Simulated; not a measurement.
# BCl2, a composed functional: a self-consistent calculation at fixed positions

Program: an electronic-structure code (development build), plane waves with its own PAW datasets. The cell is a known structure type with other elements put in, at an estimated volume. It was generated, and needn't be a real material.

## Input

Lengths are in Å, energies in eV and positions fractional. Keys for the starting density, mixing and convergence are left out.

```yaml
crystal:
  lattice:
    - [3.50778, 0.0, 0.0]
    - [-1.75389, 3.037829, 0.0]
    - [0.0, 0.0, 5.763438]
  atoms:
    - { symbol: B, position: [0.0, 0.0, 0.0] }
    - { symbol: Cl, position: [0.33333, 0.66667, 0.25] }
    - { symbol: Cl, position: [0.66667, 0.33333, 0.75] }
kpoints:
  mp_grid: { grid: [6, 6, 3], shift: [0.0, 0.0, 0.0] }
magnetization:
  spin_polarized: false
scf:
  occupations: { method: fermi_dirac, width: 0.0247 }
  lower_state_search: "off"
hamiltonian:
  pseudopotentials: { kind: paw }
  xc: { exchange: rpbe, correlation: lda }
basis:
  ecutwfc: 420
```

## Result

- Free energy: -2361.7347 eV per cell, -787.2449 eV per atom (its zero depends on the PAW datasets)
- Energy extrapolated to zero smearing: -2361.7310 eV per cell
- Valence electrons: 17
- k-points at the start of the run: 17
- Spin: not polarised

Electrons near each atom are the smooth valence density's integral over a sphere (radii in Å: B 1.15, Cl 1.28). The spheres may overlap, only waves up to 11 Å⁻¹ are summed, and the values aren't ionic charges.

| Atom | Electrons |
|---|---|
| B 1 | 1.97 |
| Cl 2 | 6.11 |
| Cl 3 | 6.11 |

Long-wave Fourier components of the smooth valence density, as its integral over the cell times exp(-iG·r), in electrons:

| h k l | d, Å | Re | Im |
|---|---|---|---|
| 0 0 1 | 5.763 | 2.22 | 0.00 |
| 0 1 0 | 3.038 | -2.39 | 0.00 |
| 1 0 0 | 3.038 | -2.39 | 0.00 |
| 1 -1 0 | 3.038 | -2.39 | 0.00 |
| 0 0 2 | 2.882 | -5.51 | 0.00 |
| 0 1 1 | 2.687 | 5.98 | 0.00 |
| 0 1 -1 | 2.687 | -4.18 | 0.00 |
| 1 0 1 | 2.687 | -4.18 | 0.00 |
| 1 0 -1 | 2.687 | 5.98 | 0.00 |
| 1 -1 1 | 2.687 | 5.98 | 0.00 |
| 1 -1 -1 | 2.687 | -4.18 | 0.00 |
| 0 1 2 | 2.091 | 2.10 | 0.00 |
| 0 1 -2 | 2.091 | 2.02 | 0.00 |
| 1 0 2 | 2.091 | 2.02 | 0.00 |

This state isn't known to be the ground state.
